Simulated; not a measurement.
# Ta2O9SrBa3, r2SCAN: a self-consistent calculation at fixed positions

Program: an electronic-structure code (development build), plane waves with its own PAW datasets. The cell is strained, with displaced atoms. It was generated, and needn't be a real material.

## Input

Lengths are in Å, energies in eV and positions fractional. Keys for the starting density, mixing and convergence are left out.

```yaml
crystal:
  lattice:
    - [3.207922, 5.337505, 0.079044]
    - [-3.039694, 5.240379, 0.074922]
    - [0.005175, 0.111601, 7.646293]
  atoms:
    - { symbol: Ta, position: [0.317634, 0.326688, 0.155422] }
    - { symbol: Ta, position: [0.66454, 0.643953, 0.827558] }
    - { symbol: O, position: [0.167909, 0.657246, 0.324705] }
    - { symbol: O, position: [0.145647, 0.162106, 0.323402] }
    - { symbol: O, position: [0.663388, 0.160749, 0.330256] }
    - { symbol: O, position: [0.83111, 0.342981, 0.657571] }
    - { symbol: O, position: [0.331588, 0.84269, 0.669236] }
    - { symbol: O, position: [0.832798, 0.837681, 0.690574] }
    - { symbol: Sr, position: [0.001179, 0.995017, 0.471703] }
    - { symbol: Ba, position: [0.006287, 0.008613, 0.991697] }
    - { symbol: O, position: [0.496428, 0.470173, 0.977878] }
    - { symbol: O, position: [0.97244, 0.506119, 0.002788] }
    - { symbol: O, position: [0.511413, 0.975177, 0.990117] }
    - { symbol: Ba, position: [0.342067, 0.330483, 0.678525] }
    - { symbol: Ba, position: [0.670295, 0.674115, 0.31495] }
kpoints:
  mp_grid: { grid: [4, 4, 3], shift: [0.5, 0.0, 0.5] }
magnetization:
  spin_polarized: false
scf:
  occupations: { method: gaussian, width: 0.1718 }
  lower_state_search: "off"
hamiltonian:
  pseudopotentials: { kind: paw }
  xc: r2scan
basis:
  ecutwfc: 500
```

## Result

- Free energy: -46472.4813 eV per cell, -3098.1654 eV per atom (its zero depends on the PAW datasets)
- Energy extrapolated to zero smearing: -46472.4813 eV per cell
- Valence electrons: 120
- k-points at the start of the run: 24
- Spin: not polarised

Electrons near each atom are the smooth valence density's integral over a sphere (radii in Å: Ta 1.40, O 0.95, Sr 1.40, Ba 1.40). The spheres may overlap, only waves up to 11 Å⁻¹ are summed, and the values aren't ionic charges.

| Atom | Electrons |
|---|---|
| Ta 1 | 10.75 |
| Ta 2 | 11.01 |
| O 3 | 5.64 |
| O 4 | 5.71 |
| O 5 | 5.61 |
| O 6 | 5.64 |
| O 7 | 5.60 |
| O 8 | 5.62 |
| Sr 9 | 8.78 |
| Ba 10 | 7.31 |
| O 11 | 5.70 |
| O 12 | 5.66 |
| O 13 | 5.65 |
| Ba 14 | 7.30 |
| Ba 15 | 7.30 |

Long-wave Fourier components of the smooth valence density, as its integral over the cell times exp(-iG·r), in electrons:

| h k l | d, Å | Re | Im |
|---|---|---|---|
| 0 0 1 | 7.644 | 5.44 | 0.40 |
| 1 0 0 | 5.452 | -1.32 | 1.10 |
| 0 1 0 | 5.304 | -2.37 | -0.97 |
| 1 1 0 | 5.285 | -2.34 | -1.80 |
| 1 0 1 | 4.472 | -23.2 | -3.91 |
| 1 1 1 | 4.408 | 0.29 | 0.94 |
| 1 0 -1 | 4.407 | 2.19 | 3.77 |
| 0 1 1 | 4.387 | -22.9 | -2.97 |
| 0 1 -1 | 4.330 | 1.06 | 1.72 |
| 1 1 -1 | 4.289 | -23.4 | -1.08 |
| 0 0 2 | 3.822 | -5.90 | 3.39 |
| 1 0 2 | 3.153 | -3.08 | 0.11 |
| 1 1 2 | 3.141 | 13.7 | 4.61 |
| 1 -1 0 | 3.123 | 15.2 | -1.15 |

This state isn't known to be the ground state.
